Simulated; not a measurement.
# Ca2In4Sb4, PBE: a self-consistent calculation at fixed positions

Program: an electronic-structure code (development build), plane waves with its own PAW datasets. The cell is a known structure type with other elements put in, at an estimated volume. It was generated, and needn't be a real material.

## Input

Lengths are in Å, energies in eV and positions fractional. Keys for the starting density, mixing and convergence are left out.

```yaml
crystal:
  lattice:
    - [2.138548, 3.70407, 0.0]
    - [-2.138548, 3.70407, 0.0]
    - [0.0, 0.0, 18.512109]
  atoms:
    - { symbol: Ca, position: [0.0, 0.0, 0.5] }
    - { symbol: Ca, position: [0.0, 0.0, 0.0] }
    - { symbol: In, position: [0.6667, 0.6666, 0.32934] }
    - { symbol: In, position: [0.3334, 0.3333, 0.82934] }
    - { symbol: In, position: [0.6667, 0.6666, 0.17066] }
    - { symbol: In, position: [0.3333, 0.3333, 0.67066] }
    - { symbol: Sb, position: [0.3333, 0.3334, 0.39679] }
    - { symbol: Sb, position: [0.6666, 0.6667, 0.89679] }
    - { symbol: Sb, position: [0.3333, 0.3334, 0.10321] }
    - { symbol: Sb, position: [0.6667, 0.6667, 0.60321] }
kpoints:
  mp_grid: { grid: [5, 5, 1], shift: [0.0, 0.0, 0.5] }
magnetization:
  spin_polarized: false
scf:
  occupations: { method: fermi_dirac }
  lower_state_search: "off"
hamiltonian:
  pseudopotentials: { kind: paw }
  xc: pbe
basis:
  ecutwfc: 420
```

## Result

- Free energy: -51966.4013 eV per cell, -5196.6401 eV per atom (its zero depends on the PAW datasets)
- Energy extrapolated to zero smearing: -51966.3978 eV per cell
- Valence electrons: 132
- k-points at the start of the run: 9
- Spin: not polarised

Electrons near each atom are the smooth valence density's integral over a sphere (radii in Å: Ca 1.40, In 1.40, Sb 1.40). The spheres may overlap, only waves up to 11 Å⁻¹ are summed, and the values aren't ionic charges.

| Atom | Electrons |
|---|---|
| Ca 1 | 8.48 |
| Ca 2 | 8.48 |
| In 3 | 11.52 |
| In 4 | 11.52 |
| In 5 | 11.52 |
| In 6 | 11.52 |
| Sb 7 | 13.34 |
| Sb 8 | 13.34 |
| Sb 9 | 13.34 |
| Sb 10 | 13.34 |

Long-wave Fourier components of the smooth valence density, as its integral over the cell times exp(-iG·r), in electrons:

| h k l | d, Å | Re | Im |
|---|---|---|---|
| 0 0 2 | 9.256 | 7.23 | 0.00 |
| 0 0 4 | 4.628 | -41.6 | 0.00 |
| 0 1 0 | 3.704 | -25.7 | 0.00 |
| 1 0 0 | 3.704 | -25.7 | 0.00 |
| 1 1 0 | 3.704 | -25.7 | 0.00 |
| 0 1 1 | 3.632 | 5.08 | 0.02 |
| 0 1 -1 | 3.632 | -5.08 | -0.02 |
| 1 0 1 | 3.632 | 5.08 | -0.01 |
| 1 0 -1 | 3.632 | -5.09 | 0.01 |
| 1 1 1 | 3.632 | -5.08 | -0.01 |
| 1 1 -1 | 3.632 | 5.09 | 0.01 |
| 0 1 2 | 3.439 | 16.2 | 0.00 |
| 0 1 -2 | 3.439 | 16.2 | 0.00 |
| 1 0 2 | 3.439 | 16.2 | -0.01 |

This state isn't known to be the ground state.
